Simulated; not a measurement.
# Li2GeFP6, a composed functional: a self-consistent calculation at fixed positions

Program: an electronic-structure code (development build), plane waves with its own PAW datasets. The cell is a known structure type with other elements put in, at an estimated volume. It was generated, and needn't be a real material.

## Input

Lengths are in Å, energies in eV and positions fractional. Keys for the starting density, mixing and convergence are left out.

```yaml
crystal:
  lattice:
    - [2.751652, 4.765998, 0.0]
    - [-2.751652, 4.765998, 0.0]
    - [0.0, -3.177332, 5.263532]
  atoms:
    - { symbol: Li, position: [0.30167, 0.30167, 0.90501] }
    - { symbol: Li, position: [0.03233, 0.03233, 0.09699] }
    - { symbol: Ge, position: [0.50701, 0.50701, 0.52103] }
    - { symbol: F, position: [0.82695, 0.82695, 0.48085] }
    - { symbol: P, position: [0.873, 0.617, 0.725] }
    - { symbol: P, position: [0.235, 0.873, 0.725] }
    - { symbol: P, position: [0.617, 0.235, 0.725] }
    - { symbol: P, position: [0.103, 0.455, 0.275] }
    - { symbol: P, position: [0.717, 0.103, 0.275] }
    - { symbol: P, position: [0.455, 0.717, 0.275] }
kpoints:
  mp_grid: { grid: [2, 2, 2], shift: [0, 0, 0] }
magnetization:
  spin_polarized: false
scf:
  occupations: { method: gaussian, width: 0.0548 }
hamiltonian:
  pseudopotentials: { kind: paw }
  xc:
    exchange: pbe
    correlation: pbe
    exx: [{ coeff: 0.354, omega: 0.655 }, { coeff: 0.122 }]
basis:
  ecutwfc: 420
```

## Result

The hybrid ran on the mesh above. Its free energy and density were then corrected to a 4×4×4 mesh, by adding the change that a PBE run showed between the two meshes.

- Free energy: -10036.0909 eV per cell, -1003.6091 eV per atom (its zero depends on the PAW datasets)
- Valence electrons: 57
- k-points at the start of the run: 4
- Spin: not polarised

Electrons near each atom are the smooth valence density's integral over a sphere (radii in Å: Li 1.40, Ge 1.40, F 0.96, P 1.39). The spheres may overlap, only waves up to 11 Å⁻¹ are summed, and the values aren't ionic charges.

| Atom | Electrons |
|---|---|
| Li 1 | 3.45 |
| Li 2 | 3.48 |
| Ge 3 | 14.96 |
| F 4 | 6.82 |
| P 5 | 4.62 |
| P 6 | 4.62 |
| P 7 | 4.62 |
| P 8 | 4.56 |
| P 9 | 4.56 |
| P 10 | 4.56 |

Long-wave Fourier components of the smooth valence density, as its integral over the cell times exp(-iG·r), in electrons:

| h k l | d, Å | Re | Im |
|---|---|---|---|
| 0 0 1 | 5.263 | -17.5 | 0.84 |
| 0 1 0 | 4.563 | -8.24 | 4.66 |
| 1 0 0 | 4.563 | -8.24 | 4.66 |
| 1 1 -1 | 4.563 | -8.24 | -4.66 |
| 0 1 -1 | 4.080 | 9.04 | -5.62 |
| 1 1 0 | 4.080 | 9.04 | 5.62 |
| 1 0 -1 | 4.080 | 9.04 | -5.62 |
| 0 1 1 | 3.040 | 9.14 | -9.12 |
| 1 0 1 | 3.040 | 9.14 | -9.12 |
| 1 1 -2 | 3.040 | 9.14 | 9.12 |
| 1 2 -1 | 2.752 | 13.8 | 0.03 |
| 1 -1 0 | 2.752 | 13.8 | 0.03 |
| 2 1 -1 | 2.752 | 13.8 | -0.03 |
| 0 1 -2 | 2.633 | -6.07 | 2.64 |

This state isn't known to be the ground state.
